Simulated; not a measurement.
# Y2SbNi2, a composed functional: a self-consistent calculation at fixed positions

Program: an electronic-structure code (development build), plane waves with its own PAW datasets. The cell is a crystal's, with a point defect. It was generated, and needn't be a real material.

## Input

Lengths are in Å, energies in eV and positions fractional. Keys for the starting density, mixing and convergence are left out.

```yaml
crystal:
  lattice:
    - [-3.054819, 6.437468, 2.969768]
    - [3.271428, -0.054065, 3.294507]
    - [3.093715, 3.176358, 0.123648]
  atoms:
    - { symbol: "Y", position: [0.267841, 0.827517, 0.414375] }
    - { symbol: "Y", position: [0.741189, 0.27134, 0.475457] }
    - { symbol: Sb, position: [0.491291, 0.510456, 0.96954] }
    - { symbol: Ni, position: [0.139729, 0.400853, 0.228185] }
    - { symbol: Ni, position: [0.603895, 0.866741, 0.230309] }
kpoints:
  mp_grid: { grid: [3, 5, 5], shift: [0.0, 0.5, 0.5] }
magnetization:
  spin_polarized: false
scf:
  occupations: { method: fermi_dirac }
  lower_state_search: "off"
hamiltonian:
  pseudopotentials: { kind: paw }
  xc:
    exchange: { pbe: { weight: 1.0, kappa: 0.687, mu: 0.1166 } }
    correlation: lyp
basis:
  ecutwfc: 420
```

## Result

- Free energy: -25544.3195 eV per cell, -5108.8639 eV per atom (its zero depends on the PAW datasets)
- Energy extrapolated to zero smearing: -25544.2574 eV per cell
- Valence electrons: 73
- k-points at the start of the run: 38
- Spin: not polarised

Electrons near each atom are the smooth valence density's integral over a sphere (radii in Å: Y 1.40, Sb 1.40, Ni 1.38). The spheres may overlap, only waves up to 11 Å⁻¹ are summed, and the values aren't ionic charges.

| Atom | Electrons |
|---|---|
| Y 1 | 9.05 |
| Y 2 | 8.89 |
| Sb 3 | 13.39 |
| Ni 4 | 17.60 |
| Ni 5 | 17.82 |

Long-wave Fourier components of the smooth valence density, as its integral over the cell times exp(-iG·r), in electrons:

| h k l | d, Å | Re | Im |
|---|---|---|---|
| 1 0 0 | 7.098 | -17.6 | -3.47 |
| 0 1 0 | 3.912 | -10.6 | 2.38 |
| 0 1 1 | 3.843 | -8.29 | 0.95 |
| 1 0 1 | 3.810 | -14.2 | -1.07 |
| 1 -1 0 | 3.804 | -4.40 | 27.7 |
| 1 1 1 | 3.720 | -5.47 | 30.9 |
| 2 0 0 | 3.549 | -0.96 | -26.8 |
| 0 0 1 | 3.526 | 2.31 | -31.3 |
| 2 0 1 | 3.210 | -7.24 | 1.30 |
| 1 1 0 | 3.142 | -7.95 | -2.67 |
| 1 -1 -1 | 3.118 | -7.70 | 0.18 |
| 2 -1 0 | 2.981 | -6.21 | -3.58 |
| 2 1 1 | 2.930 | -0.01 | -7.45 |
| 1 0 -1 | 2.755 | -3.66 | -2.33 |

This state isn't known to be the ground state.
